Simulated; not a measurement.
# Gd2Sb2, r2SCAN: a self-consistent calculation at fixed positions

Program: an electronic-structure code (development build), plane waves with its own PAW datasets. The cell is a known structure type with other elements put in, at an estimated volume. It was generated, and needn't be a real material.

## Input

Lengths are in Å, energies in eV and positions fractional. Keys for the starting density, mixing and convergence are left out.

```yaml
crystal:
  lattice:
    - [6.24339434, 3.12169717, 3.12169717]
    - [3.12169717, 6.24339434, 3.12169717]
    - [3.12169717, 3.12169717, 6.24339434]
  atoms:
    - { symbol: Gd, position: [0.0, 0.0, 0.0], spin: 7.0 }
    - { symbol: Gd, position: [0.5, 0.5, 0.5], spin: -7.0 }
    - { symbol: Sb, position: [0.25, 0.25, 0.25] }
    - { symbol: Sb, position: [0.75, 0.75, 0.75] }
kpoints:
  mp_grid: { grid: [5, 5, 5], shift: [0.5, 0.5, 0.5] }
magnetization:
  spin_polarized: true
scf:
  occupations: { method: fermi_dirac, width: 0.0957 }
hamiltonian:
  pseudopotentials: { kind: paw }
  xc: r2scan
basis:
  ecutwfc: 500
```

## Result

- Free energy: -31696.1183 eV per cell, -7924.0296 eV per atom (its zero depends on the PAW datasets)
- Energy extrapolated to zero smearing: -31696.1093 eV per cell
- Valence electrons: 66
- k-points at the start of the run: 19
- Spin: collinear
- Total spin moment of the cell: about 0.0 μB

Electrons near each atom are the smooth valence density's integral over a sphere (radii in Å: Gd 1.40, Sb 1.40). The spheres may overlap, only waves up to 11 Å⁻¹ are summed, and the values aren't ionic charges. The spin moments are the program's own, from other spheres that don't overlap.

| Atom | Electrons | Spin moment, μB |
|---|---|---|
| Gd 1 | 15.62 | 7.08 |
| Gd 2 | 15.62 | -7.08 |
| Sb 3 | 13.34 | 0.00 |
| Sb 4 | 13.34 | 0.00 |

Long-wave Fourier components of the smooth valence density, as its integral over the cell times exp(-iG·r), in electrons:

| h k l | d, Å | Re | Im |
|---|---|---|---|
| 2 2 2 | 3.605 | 3.19 | 0.00 |
| 0 1 1 | 3.605 | 3.19 | 0.00 |
| 1 0 1 | 3.605 | 3.19 | 0.00 |
| 1 1 0 | 3.605 | 3.19 | 0.00 |
| 1 2 1 | 3.122 | 39.8 | 0.00 |
| 2 1 1 | 3.122 | 39.8 | 0.00 |
| 1 1 2 | 3.122 | 39.8 | 0.00 |
| 3 3 2 | 2.207 | 28.0 | 0.00 |
| 3 2 3 | 2.207 | 28.0 | 0.00 |
| 1 0 -1 | 2.207 | 28.0 | 0.00 |
| 1 -1 0 | 2.207 | 28.0 | 0.00 |
| 2 3 3 | 2.207 | 28.0 | 0.00 |
| 0 1 -1 | 2.207 | 28.0 | 0.00 |
| 4 3 3 | 1.883 | 1.17 | 0.00 |

This state isn't known to be the ground state.
